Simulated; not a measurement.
# Lu4Si4Al2, r2SCAN: a self-consistent calculation at fixed positions

Program: an electronic-structure code (development build), plane waves with its own PAW datasets. The cell is a crystal's, with a point defect. It was generated, and needn't be a real material.

## Input

Lengths are in Å, energies in eV and positions fractional. Keys for the starting density, mixing and convergence are left out.

```yaml
crystal:
  lattice:
    - [0.021169, 5.605134, 4.013431]
    - [4.2187, -2.834682, 2.074428]
    - [4.151611, 2.800554, -1.981603]
  atoms:
    - { symbol: Lu, position: [0.252062, 0.960229, 0.469843] }
    - { symbol: Lu, position: [0.760523, 0.461258, 0.952702] }
    - { symbol: Si, position: [0.254311, 0.541482, 0.039916] }
    - { symbol: Lu, position: [0.740934, 0.034186, 0.541607] }
    - { symbol: Lu, position: [0.392058, 0.104809, 0.894024] }
    - { symbol: Si, position: [0.891761, 0.609435, 0.392707] }
    - { symbol: Si, position: [0.095685, 0.403836, 0.607366] }
    - { symbol: Si, position: [0.595737, 0.895414, 0.102512] }
    - { symbol: Al, position: [0.995871, 0.006194, 0.994856] }
    - { symbol: Al, position: [0.502268, 0.504838, 0.489084] }
kpoints:
  mp_grid: { grid: [3, 4, 4], shift: [0.0, 0.0, 0.0] }
magnetization:
  spin_polarized: false
scf:
  occupations: { method: fermi_dirac, width: 0.0561 }
  lower_state_search: "off"
hamiltonian:
  pseudopotentials: { kind: paw }
  xc: r2scan
basis:
  ecutwfc: 500
```

## Result

- Free energy: -62612.0244 eV per cell, -6261.2024 eV per atom (its zero depends on the PAW datasets)
- Energy extrapolated to zero smearing: -62611.9979 eV per cell
- Valence electrons: 122
- k-points at the start of the run: 26
- Spin: not polarised

Electrons near each atom are the smooth valence density's integral over a sphere (radii in Å: Lu 1.40, Si 1.40, Al 1.40). The spheres may overlap, only waves up to 11 Å⁻¹ are summed, and the values aren't ionic charges.

| Atom | Electrons |
|---|---|
| Lu 1 | 23.00 |
| Lu 2 | 22.98 |
| Si 3 | 2.97 |
| Lu 4 | 22.98 |
| Lu 5 | 23.56 |
| Si 6 | 3.52 |
| Si 7 | 3.53 |
| Si 8 | 3.72 |
| Al 9 | 2.25 |
| Al 10 | 2.23 |

Long-wave Fourier components of the smooth valence density, as its integral over the cell times exp(-iG·r), in electrons:

| h k l | d, Å | Re | Im |
|---|---|---|---|
| 1 0 0 | 6.531 | -15.5 | 7.32 |
| 0 1 0 | 5.229 | 33.6 | -15.3 |
| 0 0 1 | 5.115 | -3.82 | 18.9 |
| 1 -1 0 | 4.683 | -21.9 | -35.8 |
| 1 0 1 | 4.648 | -16.9 | 0.14 |
| 0 1 1 | 4.184 | -25.9 | -8.60 |
| 1 1 0 | 3.665 | -11.1 | -17.4 |
| 1 0 -1 | 3.603 | -5.33 | 16.1 |
| 1 1 1 | 3.545 | -19.4 | -26.4 |
| 1 -1 -1 | 3.502 | -7.17 | -23.6 |
| 1 -1 1 | 3.408 | 8.39 | -32.4 |
| 0 1 -1 | 3.289 | -48.5 | -17.3 |
| 2 0 0 | 3.266 | -48.5 | 17.3 |
| 2 0 1 | 3.143 | 9.16 | 12.5 |

This state isn't known to be the ground state.
